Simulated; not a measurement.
# Hf2V4, a composed functional: a self-consistent calculation at fixed positions

Program: an electronic-structure code (development build), plane waves with its own PAW datasets. The cell is a known structure type with other elements put in, at an estimated volume. It was generated, and needn't be a real material.

## Input

Lengths are in Å, energies in eV and positions fractional. Keys for the starting density, mixing and convergence are left out.

```yaml
crystal:
  lattice:
    - [0.0, 3.704623, 3.704623]
    - [3.704623, 0.0, 3.704623]
    - [3.704623, 3.704623, 0.0]
  atoms:
    - { symbol: Hf, position: [0.0, 0.0, 0.0] }
    - { symbol: Hf, position: [0.25, 0.25, 0.25] }
    - { symbol: V, position: [0.625, 0.625, 0.625] }
    - { symbol: V, position: [0.125, 0.625, 0.625] }
    - { symbol: V, position: [0.625, 0.625, 0.125] }
    - { symbol: V, position: [0.625, 0.125, 0.625] }
kpoints:
  mp_grid: { grid: [3, 3, 3], shift: [0, 0, 0] }
magnetization:
  spin_polarized: false
scf:
  occupations: { method: fermi_dirac }
hamiltonian:
  pseudopotentials: { kind: paw }
  xc:
    exchange: pbe
    correlation: pbe
    exx: { coeff: 0.114, omega: 0.187 }
basis:
  ecutwfc: 420
```

## Result

The hybrid ran on the mesh above. Its free energy and density were then corrected to a 4×4×4 mesh, by adding the change that a PBE run showed between the two meshes.

- Free energy: -43089.2779 eV per cell, -7181.5463 eV per atom (its zero depends on the PAW datasets)
- Valence electrons: 104
- k-points at the start of the run: 4
- Spin: not polarised

Electrons near each atom are the smooth valence density's integral over a sphere (radii in Å: Hf 1.40, V 1.40). The spheres may overlap, only waves up to 11 Å⁻¹ are summed, and the values aren't ionic charges.

| Atom | Electrons |
|---|---|
| Hf 1 | 23.95 |
| Hf 2 | 23.95 |
| V 3 | 12.37 |
| V 4 | 12.37 |
| V 5 | 12.37 |
| V 6 | 12.37 |

Long-wave Fourier components of the smooth valence density, as its integral over the cell times exp(-iG·r), in electrons:

| h k l | d, Å | Re | Im |
|---|---|---|---|
| 0 0 1 | 4.278 | 6.39 | -6.39 |
| 0 1 0 | 4.278 | 6.39 | -6.39 |
| 1 0 0 | 4.278 | 6.39 | -6.39 |
| 1 1 1 | 4.278 | 6.39 | 6.39 |
| 0 1 -1 | 2.620 | 31.5 | 0.00 |
| 1 0 -1 | 2.620 | 31.5 | 0.00 |
| 1 1 2 | 2.620 | 31.5 | 0.00 |
| 1 2 1 | 2.620 | 31.5 | 0.00 |
| 1 -1 0 | 2.620 | 31.5 | 0.00 |
| 2 1 1 | 2.620 | 31.5 | 0.00 |
| 0 1 2 | 2.234 | 22.7 | 22.7 |
| 0 2 1 | 2.234 | 22.7 | 22.7 |
| 1 0 2 | 2.234 | 22.7 | 22.7 |
| 1 1 -1 | 2.234 | 22.7 | -22.7 |

This state isn't known to be the ground state.
